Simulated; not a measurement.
# Cd5Lu2, HSE06: a self-consistent calculation at fixed positions

Program: an electronic-structure code (development build), plane waves with its own PAW datasets. The cell is a crystal's, with a point defect. It was generated, and needn't be a real material.

## Input

Lengths are in Å, energies in eV and positions fractional. Keys for the starting density, mixing and convergence are left out.

```yaml
crystal:
  lattice:
    - [3.506361, 5.305034, -0.004449]
    - [3.458895, -5.272809, 0.015788]
    - [-0.007576, 0.00918, -4.692528]
  atoms:
    - { symbol: Cd, position: [0.302523, 0.097116, 0.731957] }
    - { symbol: Cd, position: [0.694654, 0.860423, 0.183682] }
    - { symbol: Cd, position: [0.076173, 0.288838, 0.272001] }
    - { symbol: Lu, position: [0.369099, 0.622408, 0.706941] }
    - { symbol: Lu, position: [0.614118, 0.31257, 0.194093] }
    - { symbol: Cd, position: [0.82298, 0.201854, 0.737436] }
    - { symbol: Cd, position: [0.189119, 0.818302, 0.261923] }
kpoints:
  mp_grid: { grid: [2, 2, 3], shift: [0, 0, 0] }
magnetization:
  spin_polarized: false
scf:
  occupations: { method: fermi_dirac }
hamiltonian:
  pseudopotentials: { kind: paw }
  xc: hse06
basis:
  ecutwfc: 420
```

## Result

The hybrid ran on the mesh above. Its free energy and density were then corrected to a 3×3×4 mesh, by adding the change that a PBE run showed between the two meshes.

- Free energy: -70754.7464 eV per cell, -10107.8209 eV per atom (its zero depends on the PAW datasets)
- Valence electrons: 150
- k-points at the start of the run: 8
- Spin: not polarised

Electrons near each atom are the smooth valence density's integral over a sphere (radii in Å: Cd 1.40, Lu 1.40). The spheres may overlap, only waves up to 11 Å⁻¹ are summed, and the values aren't ionic charges.

| Atom | Electrons |
|---|---|
| Cd 1 | 18.89 |
| Cd 2 | 18.84 |
| Cd 3 | 18.91 |
| Lu 4 | 22.73 |
| Lu 5 | 22.81 |
| Cd 6 | 18.92 |
| Cd 7 | 18.82 |

Long-wave Fourier components of the smooth valence density, as its integral over the cell times exp(-iG·r), in electrons:

| h k l | d, Å | Re | Im |
|---|---|---|---|
| 1 0 0 | 5.842 | -13.2 | -10.5 |
| 0 1 0 | 5.793 | 9.95 | -19.6 |
| 1 -1 0 | 5.289 | -14.2 | 15.6 |
| 0 0 1 | 4.692 | 1.61 | -14.8 |
| 1 0 -1 | 3.659 | -23.7 | 27.7 |
| 1 0 1 | 3.657 | 12.0 | 4.99 |
| 0 1 -1 | 3.655 | -0.33 | -0.79 |
| 0 1 1 | 3.638 | 7.02 | -2.70 |
| 1 -1 1 | 3.517 | -13.3 | -7.73 |
| 1 -1 -1 | 3.503 | 16.8 | -4.69 |
| 1 1 0 | 3.482 | 28.8 | -8.41 |
| 2 -1 0 | 3.157 | -16.2 | 11.2 |
| 1 -2 0 | 3.134 | 15.2 | -20.0 |
| 2 0 0 | 2.921 | -29.5 | -9.53 |

This state isn't known to be the ground state.
